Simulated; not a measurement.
# C2Y4, a composed functional: a self-consistent calculation at fixed positions

Program: an electronic-structure code (development build), plane waves with its own PAW datasets. The cell is a known structure type with other elements put in, at an estimated volume, with no exact symmetry. It was generated, and needn't be a real material.

## Input

Lengths are in Å, energies in eV and positions fractional. Keys for the starting density, mixing and convergence are left out.

```yaml
crystal:
  lattice:
    - [5.50606783, 3.09980364, -0.12262691]
    - [-1.84588234, 3.1180364, 0.04706765]
    - [-0.13489882, -2.06679471, 6.03337533]
  atoms:
    - { symbol: C, position: [0.990953, 0.976495, 0.013494] }
    - { symbol: C, position: [0.486252, 0.501842, 0.978903] }
    - { symbol: "Y", position: [0.152887, 0.390341, 0.759287] }
    - { symbol: "Y", position: [0.633023, 0.891796, 0.783978] }
    - { symbol: "Y", position: [0.376566, 0.117963, 0.238812] }
    - { symbol: "Y", position: [0.878837, 0.579961, 0.220859] }
kpoints:
  mp_grid: { grid: [3, 5, 3], shift: [0.5, 0.0, 0.0] }
magnetization:
  spin_polarized: false
scf:
  occupations: { method: cold, width: 0.0116 }
  lower_state_search: "off"
hamiltonian:
  pseudopotentials: { kind: paw }
  xc: { exchange: r2scan, correlation: pbe }
basis:
  ecutwfc: 500
```

## Result

- Free energy: -15942.9486 eV per cell, -2657.1581 eV per atom (its zero depends on the PAW datasets)
- Energy extrapolated to zero smearing: -15942.9486 eV per cell
- Valence electrons: 52
- k-points at the start of the run: 23
- Spin: not polarised

Electrons near each atom are the smooth valence density's integral over a sphere (radii in Å: C 1.06, Y 1.40). The spheres may overlap, only waves up to 11 Å⁻¹ are summed, and the values aren't ionic charges.

| Atom | Electrons |
|---|---|
| C 1 | 3.70 |
| C 2 | 3.76 |
| Y 3 | 8.89 |
| Y 4 | 8.93 |
| Y 5 | 8.80 |
| Y 6 | 8.91 |

Long-wave Fourier components of the smooth valence density, as its integral over the cell times exp(-iG·r), in electrons:

| h k l | d, Å | Re | Im |
|---|---|---|---|
| 1 0 0 | 6.180 | -0.76 | -0.86 |
| 0 0 1 | 6.032 | 11.9 | 0.15 |
| 1 0 -1 | 4.851 | -0.80 | 2.81 |
| 1 0 1 | 3.927 | 0.42 | -0.18 |
| 0 1 0 | 3.493 | -0.85 | -0.68 |
| 0 1 -1 | 3.445 | 1.07 | 1.20 |
| 1 -1 0 | 3.145 | 3.33 | 0.32 |
| 2 0 0 | 3.090 | 2.96 | 1.14 |
| 1 1 -1 | 3.067 | 5.91 | 0.53 |
| 2 0 -1 | 3.017 | -15.4 | 3.25 |
| 0 0 2 | 3.016 | -14.8 | 0.43 |
| 1 0 -2 | 2.965 | 0.63 | 3.93 |
| 1 -1 1 | 2.954 | -15.4 | 2.21 |
| 1 1 0 | 2.946 | -15.1 | 1.39 |

This state isn't known to be the ground state.
